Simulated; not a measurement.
# Sc2V2O2C2, r2SCAN: a self-consistent calculation at fixed positions

Program: an electronic-structure code (development build), plane waves with its own PAW datasets. The cell is a known structure type with other elements put in, at an estimated volume. It was generated, and needn't be a real material.

## Input

Lengths are in Å, energies in eV and positions fractional. Keys for the starting density, mixing and convergence are left out.

```yaml
crystal:
  lattice:
    - [1.622541, 2.810318, 0.0]
    - [-1.622541, 2.810318, 0.0]
    - [0.0, -1.873545, 9.993042]
  atoms:
    - { symbol: Sc, position: [0.0, 0.0, 0.0] }
    - { symbol: Sc, position: [0.5, 0.5, 0.5] }
    - { symbol: V, position: [0.73919, 0.73919, 0.21757] }
    - { symbol: V, position: [0.26081, 0.26081, 0.78243] }
    - { symbol: O, position: [0.19972, 0.19972, 0.59916] }
    - { symbol: O, position: [0.80028, 0.80028, 0.40084] }
    - { symbol: C, position: [0.61816, 0.61816, 0.85448] }
    - { symbol: C, position: [0.38184, 0.38184, 0.14552] }
kpoints:
  mp_grid: { grid: [6, 6, 2], shift: [0.5, 0.5, 0.0] }
magnetization:
  spin_polarized: false
scf:
  occupations: { method: fermi_dirac }
  lower_state_search: "off"
hamiltonian:
  pseudopotentials: { kind: paw }
  xc: r2scan
basis:
  ecutwfc: 500
```

## Result

- Free energy: -11764.5670 eV per cell, -1470.5709 eV per atom (its zero depends on the PAW datasets)
- Energy extrapolated to zero smearing: -11764.4938 eV per cell
- Valence electrons: 68
- k-points at the start of the run: 24
- Spin: not polarised

Electrons near each atom are the smooth valence density's integral over a sphere (radii in Å: Sc 1.40, V 1.40, O 0.95, C 1.06). The spheres may overlap, only waves up to 11 Å⁻¹ are summed, and the values aren't ionic charges.

| Atom | Electrons |
|---|---|
| Sc 1 | 9.97 |
| Sc 2 | 10.01 |
| V 3 | 13.08 |
| V 4 | 13.08 |
| O 5 | 5.85 |
| O 6 | 5.85 |
| C 7 | 3.97 |
| C 8 | 3.97 |

Long-wave Fourier components of the smooth valence density, as its integral over the cell times exp(-iG·r), in electrons:

| h k l | d, Å | Re | Im |
|---|---|---|---|
| 0 0 1 | 9.993 | 0.32 | 0.00 |
| 0 0 2 | 4.997 | -0.71 | 0.00 |
| 0 0 3 | 3.331 | -12.5 | 0.00 |
| 0 1 0 | 2.798 | -1.64 | 0.00 |
| 1 0 0 | 2.798 | -1.64 | 0.00 |
| 1 1 -1 | 2.798 | -1.64 | 0.00 |
| 0 1 -1 | 2.762 | -10.2 | 0.00 |
| 1 0 -1 | 2.762 | -10.2 | 0.00 |
| 1 1 0 | 2.762 | -10.2 | 0.00 |
| 0 1 1 | 2.631 | 24.0 | 0.00 |
| 1 0 1 | 2.631 | 24.0 | 0.00 |
| 1 1 -2 | 2.631 | 24.0 | 0.00 |
| 0 1 -2 | 2.545 | 6.52 | 0.00 |
| 1 0 -2 | 2.545 | 6.52 | 0.00 |

This state isn't known to be the ground state.
